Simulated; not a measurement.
# Ni2Ir2As2, PBE: a self-consistent calculation at fixed positions

Program: an electronic-structure code (development build), plane waves with its own PAW datasets. The cell is a known structure type with other elements put in, then strained and with its atoms displaced. It was generated, and needn't be a real material.

## Input

Lengths are in Å, energies in eV and positions fractional. Keys for the starting density, mixing and convergence are left out.

```yaml
crystal:
  lattice:
    - [3.691271, 0.046143, -0.032362]
    - [0.046143, 3.705386, -0.05876]
    - [-0.056134, -0.101923, 6.138241]
  atoms:
    - { symbol: Ni, position: [0.755752, 0.221489, 0.995368] }
    - { symbol: Ni, position: [0.252597, 0.739487, 0.004896] }
    - { symbol: Ir, position: [0.244249, 0.238162, 0.348324] }
    - { symbol: Ir, position: [0.742778, 0.757493, 0.639918] }
    - { symbol: As, position: [0.251943, 0.228919, 0.750684] }
    - { symbol: As, position: [0.766465, 0.756815, 0.25079] }
kpoints:
  mp_grid: { grid: [5, 5, 3], shift: [0.0, 0.5, 0.0] }
magnetization:
  spin_polarized: false
scf:
  occupations: { method: fermi_dirac }
  lower_state_search: "off"
hamiltonian:
  pseudopotentials: { kind: paw }
  xc: pbe
basis:
  ecutwfc: 420
```

## Result

- Free energy: -45262.6233 eV per cell, -7543.7706 eV per atom (its zero depends on the PAW datasets)
- Energy extrapolated to zero smearing: -45262.5953 eV per cell
- Valence electrons: 100
- k-points at the start of the run: 38
- Spin: not polarised

Electrons near each atom are the smooth valence density's integral over a sphere (radii in Å: Ni 1.38, Ir 1.40, As 1.40). The spheres may overlap, only waves up to 11 Å⁻¹ are summed, and the values aren't ionic charges.

| Atom | Electrons |
|---|---|
| Ni 1 | 18.05 |
| Ni 2 | 18.04 |
| Ir 3 | 15.93 |
| Ir 4 | 15.95 |
| As 5 | 14.51 |
| As 6 | 14.58 |

Long-wave Fourier components of the smooth valence density, as its integral over the cell times exp(-iG·r), in electrons:

| h k l | d, Å | Re | Im |
|---|---|---|---|
| 0 0 1 | 6.135 | 15.3 | -0.70 |
| 0 1 0 | 3.703 | 5.11 | 0.31 |
| 1 0 0 | 3.690 | 1.22 | -0.07 |
| 0 1 -1 | 3.216 | -4.00 | -1.32 |
| 1 0 -1 | 3.187 | -2.81 | 1.14 |
| 1 0 1 | 3.138 | 3.56 | -2.57 |
| 0 1 1 | 3.126 | 5.65 | 0.24 |
| 0 0 2 | 3.068 | 1.99 | -0.25 |
| 1 1 0 | 2.647 | -10.0 | 1.76 |
| 1 -1 0 | 2.582 | 9.79 | 2.37 |
| 1 1 -1 | 2.462 | 32.3 | 2.58 |
| 0 1 -2 | 2.401 | -16.6 | 0.84 |
| 1 1 1 | 2.399 | 34.6 | 3.05 |
| 1 -1 1 | 2.389 | -32.9 | 2.84 |

This state isn't known to be the ground state.
